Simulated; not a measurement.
# N4Ni4Li4, a composed functional: a self-consistent calculation at fixed positions

Program: an electronic-structure code (development build), plane waves with its own PAW datasets. The cell is a slab in vacuum. It was generated, and needn't be a real material.

## Input

Lengths are in Å, energies in eV and positions fractional. Keys for the starting density, mixing and convergence are left out.

```yaml
crystal:
  lattice:
    - [3.368409, 0.0, 0.0]
    - [1.701088, -2.959841, 0.0]
    - [0.0, 0.0, 21.814541]
  atoms:
    - { symbol: "N", position: [0.139974, 0.220723, 0.065895] }
    - { symbol: "N", position: [0.467371, 0.61412, 0.191452] }
    - { symbol: "N", position: [0.890274, 0.844008, 0.314906] }
    - { symbol: "N", position: [0.294187, 0.174362, 0.442091] }
    - { symbol: Ni, position: [0.856144, 0.903891, 0.031671] }
    - { symbol: Ni, position: [0.134241, 0.141971, 0.164631] }
    - { symbol: Ni, position: [0.487343, 0.536346, 0.281326] }
    - { symbol: Ni, position: [0.819861, 0.917522, 0.419609] }
    - { symbol: Li, position: [0.491066, 0.457026, 0.085411] }
    - { symbol: Li, position: [0.74657, 0.939109, 0.231774] }
    - { symbol: Li, position: [0.167164, 0.215898, 0.352025] }
    - { symbol: Li, position: [0.495234, 0.616766, 0.481307] }
kpoints:
  mp_grid: { grid: [6, 6, 1], shift: [0.0, 0.0, 0.0] }
magnetization:
  spin_polarized: false
scf:
  occupations: { method: fermi_dirac, width: 0.1477 }
  lower_state_search: "off"
hamiltonian:
  pseudopotentials: { kind: paw }
  xc: { exchange: b88, correlation: pbe }
basis:
  ecutwfc: 420
```

## Result

- Free energy: -25748.0232 eV per cell, -2145.6686 eV per atom (its zero depends on the PAW datasets)
- Energy extrapolated to zero smearing: -25747.6870 eV per cell
- Valence electrons: 104
- k-points at the start of the run: 20
- Spin: not polarised

Electrons near each atom are the smooth valence density's integral over a sphere (radii in Å: N 1.02, Ni 1.38, Li 1.40). The spheres may overlap, only waves up to 11 Å⁻¹ are summed, and the values aren't ionic charges.

| Atom | Electrons |
|---|---|
| N 1 | 4.76 |
| N 2 | 4.95 |
| N 3 | 4.78 |
| N 4 | 5.02 |
| Ni 5 | 17.57 |
| Ni 6 | 18.22 |
| Ni 7 | 18.05 |
| Ni 8 | 18.40 |
| Li 9 | 4.37 |
| Li 10 | 4.35 |
| Li 11 | 3.78 |
| Li 12 | 3.37 |

Long-wave Fourier components of the smooth valence density, as its integral over the cell times exp(-iG·r), in electrons:

| h k l | d, Å | Re | Im |
|---|---|---|---|
| 0 0 1 | 21.814 | 5.45 | -65.3 |
| 0 0 2 | 10.907 | 1.45 | -0.36 |
| 0 0 3 | 7.271 | 4.18 | -20.1 |
| 0 0 4 | 5.454 | 8.30 | 4.00 |
| 0 0 5 | 4.363 | 11.7 | -23.6 |
| 0 0 6 | 3.636 | -0.73 | 1.82 |
| 0 0 7 | 3.116 | 29.0 | -25.6 |
| 0 1 0 | 2.960 | 18.7 | 5.08 |
| 1 1 0 | 2.935 | 9.00 | 9.99 |
| 0 1 1 | 2.933 | 4.76 | -8.71 |
| 0 1 -1 | 2.933 | 4.66 | -1.84 |
| 1 0 0 | 2.920 | 7.21 | 7.33 |
| 1 1 1 | 2.909 | -1.68 | -16.2 |
| 1 1 -1 | 2.909 | 4.33 | 4.47 |

This state isn't known to be the ground state.
